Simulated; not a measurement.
# Si4Pt4La2, a composed functional: a self-consistent calculation at fixed positions

Program: an electronic-structure code (development build), plane waves with its own PAW datasets. The cell is a slab in vacuum. It was generated, and needn't be a real material.

## Input

Lengths are in Å, energies in eV and positions fractional. Keys for the starting density, mixing and convergence are left out.

```yaml
crystal:
  lattice:
    - [4.198077, 0.0, 0.0]
    - [2.151586, -5.292632, 0.0]
    - [0.0, 0.0, 18.942725]
  atoms:
    - { symbol: Si, position: [0.24421, 0.525076, 0.189588] }
    - { symbol: Si, position: [0.104052, 0.813304, 0.404391] }
    - { symbol: Si, position: [0.590916, 0.787257, 0.028494] }
    - { symbol: Si, position: [0.473065, 0.103749, 0.24358] }
    - { symbol: Pt, position: [0.632855, 0.726942, 0.161839] }
    - { symbol: Pt, position: [0.478888, 0.02606, 0.37178] }
    - { symbol: Pt, position: [0.229899, 0.570003, 0.054763] }
    - { symbol: Pt, position: [0.049055, 0.87539, 0.272232] }
    - { symbol: La, position: [0.912982, 0.157439, 0.104111] }
    - { symbol: La, position: [0.768494, 0.442361, 0.319537] }
kpoints:
  mp_grid: { grid: [5, 4, 1], shift: [0.0, 0.0, 0.0] }
magnetization:
  spin_polarized: false
scf:
  occupations: { method: methfessel_paxton, width: 0.0134 }
  lower_state_search: "off"
hamiltonian:
  pseudopotentials: { kind: paw }
  xc: { exchange: r2scan, correlation: pbe }
basis:
  ecutwfc: 500
```

## Result

- Free energy: -65229.3544 eV per cell, -6522.9354 eV per atom (its zero depends on the PAW datasets)
- Energy extrapolated to zero smearing: -65229.3543 eV per cell
- Valence electrons: 110
- k-points at the start of the run: 11
- Spin: not polarised

Electrons near each atom are the smooth valence density's integral over a sphere (radii in Å: Si 1.40, Pt 1.40, La 1.40). The spheres may overlap, only waves up to 11 Å⁻¹ are summed, and the values aren't ionic charges.

| Atom | Electrons |
|---|---|
| Si 1 | 3.82 |
| Si 2 | 3.28 |
| Si 3 | 3.34 |
| Si 4 | 3.78 |
| Pt 5 | 17.23 |
| Pt 6 | 17.09 |
| Pt 7 | 17.08 |
| Pt 8 | 17.26 |
| La 9 | 8.17 |
| La 10 | 8.21 |

Long-wave Fourier components of the smooth valence density, as its integral over the cell times exp(-iG·r), in electrons:

| h k l | d, Å | Re | Im |
|---|---|---|---|
| 0 0 1 | 18.943 | 17.4 | -77.9 |
| 0 0 2 | 9.471 | -16.7 | -6.93 |
| 0 0 3 | 6.314 | 15.7 | -16.8 |
| 0 1 0 | 5.293 | 7.99 | 24.5 |
| 0 1 1 | 5.097 | -2.71 | -0.46 |
| 0 1 -1 | 5.097 | -38.6 | 22.2 |
| 0 0 4 | 4.736 | -12.8 | -19.0 |
| 0 1 2 | 4.620 | -2.32 | 13.6 |
| 0 1 -2 | 4.620 | -25.3 | -27.9 |
| 0 1 3 | 4.056 | 0.83 | -0.47 |
| 0 1 -3 | 4.056 | 9.20 | -12.0 |
| 1 1 0 | 3.916 | -0.47 | 3.32 |
| 1 0 0 | 3.889 | -4.18 | -2.86 |
| 1 1 1 | 3.834 | 6.09 | 4.57 |

This state isn't known to be the ground state.
